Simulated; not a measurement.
# TiInAu2, PBE: a self-consistent calculation at fixed positions

Program: an electronic-structure code (development build), plane waves with its own PAW datasets. The cell is strained, with displaced atoms. It was generated, and needn't be a real material.

## Input

Lengths are in Å, energies in eV and positions fractional. Keys for the starting density, mixing and convergence are left out.

```yaml
crystal:
  lattice:
    - [0.050084, 3.122313, 3.132065]
    - [3.252599, -0.108944, 3.291093]
    - [3.331457, 3.360199, -0.187802]
  atoms:
    - { symbol: Ti, position: [0.463569, 0.502124, 0.514094] }
    - { symbol: In, position: [0.961144, 0.999684, 0.99963] }
    - { symbol: Au, position: [0.286402, 0.228079, 0.235929] }
    - { symbol: Au, position: [0.735555, 0.756318, 0.768753] }
kpoints:
  mp_grid: { grid: [5, 5, 5], shift: [0.0, 0.0, 0.5] }
magnetization:
  spin_polarized: false
scf:
  occupations: { method: fermi_dirac, width: 0.0386 }
  lower_state_search: "off"
hamiltonian:
  pseudopotentials: { kind: paw }
  xc: pbe
basis:
  ecutwfc: 420
```

## Result

- Free energy: -34396.6249 eV per cell, -8599.1562 eV per atom (its zero depends on the PAW datasets)
- Energy extrapolated to zero smearing: -34396.6198 eV per cell
- Valence electrons: 63
- k-points at the start of the run: 63
- Spin: not polarised

Electrons near each atom are the smooth valence density's integral over a sphere (radii in Å: Ti 1.40, In 1.40, Au 1.40). The spheres may overlap, only waves up to 11 Å⁻¹ are summed, and the values aren't ionic charges.

| Atom | Electrons |
|---|---|
| Ti 1 | 10.77 |
| In 2 | 11.74 |
| Au 3 | 18.05 |
| Au 4 | 18.02 |

Long-wave Fourier components of the smooth valence density, as its integral over the cell times exp(-iG·r), in electrons:

| h k l | d, Å | Re | Im |
|---|---|---|---|
| 0 0 1 | 3.989 | 3.48 | 0.76 |
| 0 1 0 | 3.864 | 2.98 | 0.26 |
| 1 1 1 | 3.700 | -0.60 | 1.14 |
| 1 0 0 | 3.624 | -3.86 | 0.51 |
| 1 1 0 | 3.292 | -9.72 | 4.21 |
| 1 0 1 | 3.280 | -9.53 | 5.22 |
| 0 1 1 | 3.265 | -8.87 | -1.62 |
| 0 1 -1 | 2.455 | 31.1 | 1.66 |
| 1 1 2 | 2.360 | 29.3 | 0.79 |
| 1 0 -1 | 2.325 | 28.0 | 2.22 |
| 1 2 1 | 2.312 | 28.6 | 2.30 |
| 1 -1 0 | 2.271 | 27.3 | 0.71 |
| 2 1 1 | 2.211 | 26.0 | 2.73 |
| 1 0 2 | 2.061 | -0.88 | 1.03 |

This state isn't known to be the ground state.
